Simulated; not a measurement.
# Te6KTb2Ag2, r2SCAN: a self-consistent calculation at fixed positions

Program: an electronic-structure code (development build), plane waves with its own PAW datasets. The cell is a crystal's, with a point defect. It was generated, and needn't be a real material.

## Input

Lengths are in Å, energies in eV and positions fractional. Keys for the starting density, mixing and convergence are left out.

```yaml
crystal:
  lattice:
    - [8.722969, 0.186765, 0.050891]
    - [0.087531, 4.311463, 0.003755]
    - [-3.801946, -0.073619, 10.107786]
  atoms:
    - { symbol: Te, position: [0.104903, 0.744401, 0.865997] }
    - { symbol: Te, position: [0.886377, 0.223771, 0.163433] }
    - { symbol: K, position: [0.267039, 0.735102, 0.293785] }
    - { symbol: Te, position: [0.454302, 0.192901, 0.143707] }
    - { symbol: Te, position: [0.537441, 0.737524, 0.845259] }
    - { symbol: Tb, position: [0.686821, 0.778426, 0.163289] }
    - { symbol: Tb, position: [0.304277, 0.236111, 0.829917] }
    - { symbol: Te, position: [0.722998, 0.751497, 0.43855] }
    - { symbol: Te, position: [0.278041, 0.211755, 0.575856] }
    - { symbol: Ag, position: [0.089606, 0.759782, 0.609548] }
    - { symbol: Ag, position: [0.961426, 0.345248, 0.388432] }
kpoints:
  mp_grid: { grid: [3, 4, 2], shift: [0.5, 0.5, 0.0] }
magnetization:
  spin_polarized: false
scf:
  occupations: { method: gaussian, width: 0.02 }
  lower_state_search: standard
hamiltonian:
  pseudopotentials: { kind: paw }
  xc: r2scan
basis:
  ecutwfc: 500
```

## Result

- Free energy: -78627.6681 eV per cell, -7147.9698 eV per atom (its zero depends on the PAW datasets)
- Energy extrapolated to zero smearing: -78627.6670 eV per cell
- Valence electrons: 181
- k-points at the start of the run: 12
- Spin: not polarised

Electrons near each atom are the smooth valence density's integral over a sphere (radii in Å: Te 1.40, K 1.40, Tb 1.40, Ag 1.40). The spheres may overlap, only waves up to 11 Å⁻¹ are summed, and the values aren't ionic charges.

| Atom | Electrons |
|---|---|
| Te 1 | 14.18 |
| Te 2 | 14.46 |
| K 3 | 7.82 |
| Te 4 | 14.27 |
| Te 5 | 14.13 |
| Tb 6 | 17.07 |
| Tb 7 | 17.01 |
| Te 8 | 14.06 |
| Te 9 | 14.24 |
| Ag 10 | 18.09 |
| Ag 11 | 18.26 |

Long-wave Fourier components of the smooth valence density, as its integral over the cell times exp(-iG·r), in electrons:

| h k l | d, Å | Re | Im |
|---|---|---|---|
| 0 0 1 | 10.130 | -3.96 | -7.57 |
| 1 0 0 | 8.178 | 8.26 | -13.6 |
| 1 0 -1 | 7.824 | -79.3 | 6.28 |
| 1 0 1 | 5.500 | 18.5 | 2.29 |
| 1 0 -2 | 5.184 | 4.52 | -0.34 |
| 0 0 2 | 5.065 | -14.0 | 2.33 |
| 2 0 -1 | 4.351 | -11.7 | 2.36 |
| 0 1 0 | 4.309 | 3.39 | 10.0 |
| 2 0 0 | 4.089 | -4.31 | -4.90 |
| 0 1 1 | 3.967 | -6.65 | -1.66 |
| 0 1 -1 | 3.963 | 22.4 | -3.30 |
| 2 0 -2 | 3.912 | -3.54 | -12.5 |
| 1 1 0 | 3.876 | -32.8 | -4.17 |
| 1 1 -1 | 3.834 | 25.5 | 2.24 |

This state isn't known to be the ground state.
